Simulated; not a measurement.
# NaF6P, r2SCAN: a self-consistent calculation at fixed positions

Program: an electronic-structure code (development build), plane waves with its own PAW datasets. The cell is a crystal's, with a point defect. It was generated, and needn't be a real material.

## Input

Lengths are in Å, energies in eV and positions fractional. Keys for the starting density, mixing and convergence are left out.

```yaml
crystal:
  lattice:
    - [0.014978, 3.760974, 3.774447]
    - [3.899328, 0.004823, 3.784603]
    - [3.908177, 3.779978, -0.004026]
  atoms:
    - { symbol: Na, position: [0.486471, 0.511332, 0.501096] }
    - { symbol: F, position: [0.78281, 0.217338, 0.196026] }
    - { symbol: F, position: [0.194337, 0.8055, 0.223036] }
    - { symbol: P, position: [0.199311, 0.797412, 0.800901] }
    - { symbol: F, position: [0.811417, 0.210272, 0.775397] }
    - { symbol: F, position: [0.212843, 0.238519, 0.759583] }
    - { symbol: F, position: [0.780049, 0.805319, 0.191195] }
    - { symbol: F, position: [0.000536, 0.037305, 0.978144] }
kpoints:
  mp_grid: { grid: [4, 4, 4], shift: [0.5, 0.0, 0.5] }
magnetization:
  spin_polarized: false
scf:
  occupations: { method: fermi_dirac }
  lower_state_search: "off"
hamiltonian:
  pseudopotentials: { kind: paw }
  xc: r2scan
basis:
  ecutwfc: 500
```

## Result

- Free energy: -7083.5012 eV per cell, -885.4377 eV per atom (its zero depends on the PAW datasets)
- Energy extrapolated to zero smearing: -7083.3676 eV per cell
- Valence electrons: 56
- k-points at the start of the run: 32
- Spin: not polarised

Electrons near each atom are the smooth valence density's integral over a sphere (radii in Å: Na 1.40, F 0.96, P 1.39). The spheres may overlap, only waves up to 11 Å⁻¹ are summed, and the values aren't ionic charges.

| Atom | Electrons |
|---|---|
| Na 1 | 8.72 |
| F 2 | 6.73 |
| F 3 | 6.63 |
| P 4 | 4.78 |
| F 5 | 6.72 |
| F 6 | 6.71 |
| F 7 | 6.66 |
| F 8 | 7.09 |

Long-wave Fourier components of the smooth valence density, as its integral over the cell times exp(-iG·r), in electrons:

| h k l | d, Å | Re | Im |
|---|---|---|---|
| 0 0 1 | 4.416 | 5.92 | -2.28 |
| 1 1 1 | 4.410 | 6.61 | -4.26 |
| 0 1 0 | 4.403 | 6.51 | -4.95 |
| 1 0 0 | 4.387 | 7.59 | 2.93 |
| 0 1 1 | 3.896 | 29.8 | -3.24 |
| 1 1 0 | 3.781 | 21.9 | -0.70 |
| 1 0 1 | 3.768 | 22.5 | 4.34 |
| 1 1 2 | 2.717 | 6.76 | 0.13 |
| 1 2 1 | 2.716 | 6.11 | -4.20 |
| 1 0 -1 | 2.711 | 6.18 | 2.91 |
| 1 -1 0 | 2.700 | 7.31 | 4.79 |
| 0 1 -1 | 2.674 | -0.87 | 0.40 |
| 2 1 1 | 2.664 | -0.30 | 0.86 |
| 1 2 2 | 2.340 | -2.98 | 2.22 |

This state isn't known to be the ground state.
